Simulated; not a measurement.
# Rh2Sn4, a composed functional: a self-consistent calculation at fixed positions

Program: an electronic-structure code (development build), plane waves with its own PAW datasets. The cell is strained, with displaced atoms. It was generated, and needn't be a real material.

## Input

Lengths are in Å, energies in eV and positions fractional. Keys for the starting density, mixing and convergence are left out.

```yaml
crystal:
  lattice:
    - [-3.286282, 3.234083, 2.877979]
    - [3.338159, -3.232458, 2.934955]
    - [3.293645, 3.239821, -2.876137]
  atoms:
    - { symbol: Rh, position: [0.243574, 0.251525, 0.995242] }
    - { symbol: Rh, position: [0.76897, 0.794599, 0.048543] }
    - { symbol: Sn, position: [0.602121, 0.160744, 0.828168] }
    - { symbol: Sn, position: [0.209115, 0.365778, 0.538669] }
    - { symbol: Sn, position: [0.314208, 0.830942, 0.218901] }
    - { symbol: Sn, position: [0.811102, 0.663965, 0.461463] }
kpoints:
  mp_grid: { grid: [3, 2, 2], shift: [0, 0, 0] }
magnetization:
  spin_polarized: false
scf:
  occupations: { method: fermi_dirac }
hamiltonian:
  pseudopotentials: { kind: paw }
  xc: { preset: r2scan0, exx: 0.159 }
basis:
  ecutwfc: 500
```

## Result

The hybrid ran on the mesh above. Its free energy and density were then corrected to a 4×4×4 mesh, by adding the change that an r2SCAN run showed between the two meshes.

- Free energy: -36984.2789 eV per cell, -6164.0465 eV per atom (its zero depends on the PAW datasets)
- Valence electrons: 90
- k-points at the start of the run: 8
- Spin: not polarised

Electrons near each atom are the smooth valence density's integral over a sphere (radii in Å: Rh 1.40, Sn 1.40). The spheres may overlap, only waves up to 11 Å⁻¹ are summed, and the values aren't ionic charges.

| Atom | Electrons |
|---|---|
| Rh 1 | 16.37 |
| Rh 2 | 16.38 |
| Sn 3 | 12.28 |
| Sn 4 | 12.23 |
| Sn 5 | 12.22 |
| Sn 6 | 12.27 |

Long-wave Fourier components of the smooth valence density, as the integral over the cell of the density times exp(-iG·r), in electrons:

| h k l | d, Å | Re | Im |
|---|---|---|---|
| 0 0 1 | 4.638 | 13.4 | -4.82 |
| 1 -1 0 | 4.627 | 19.3 | -1.73 |
| 0 1 0 | 4.410 | 1.97 | 0.91 |
| 1 0 -1 | 4.333 | -3.33 | 4.89 |
| 1 0 0 | 4.326 | -3.71 | -3.85 |
| 0 1 -1 | 4.324 | -6.08 | -3.03 |
| 1 -1 -1 | 3.316 | 8.17 | 2.26 |
| 1 -1 1 | 3.237 | 6.07 | -1.50 |
| 1 1 -1 | 2.906 | 8.93 | 5.26 |
| 0 1 1 | 2.651 | 30.7 | -4.38 |
| 1 -2 0 | 2.646 | -16.5 | -2.09 |
| 1 0 -2 | 2.616 | 17.4 | 5.60 |
| 2 -1 -1 | 2.613 | -21.8 | -3.67 |
| 1 0 1 | 2.612 | -9.98 | -2.29 |

This state isn't known to be the ground state.
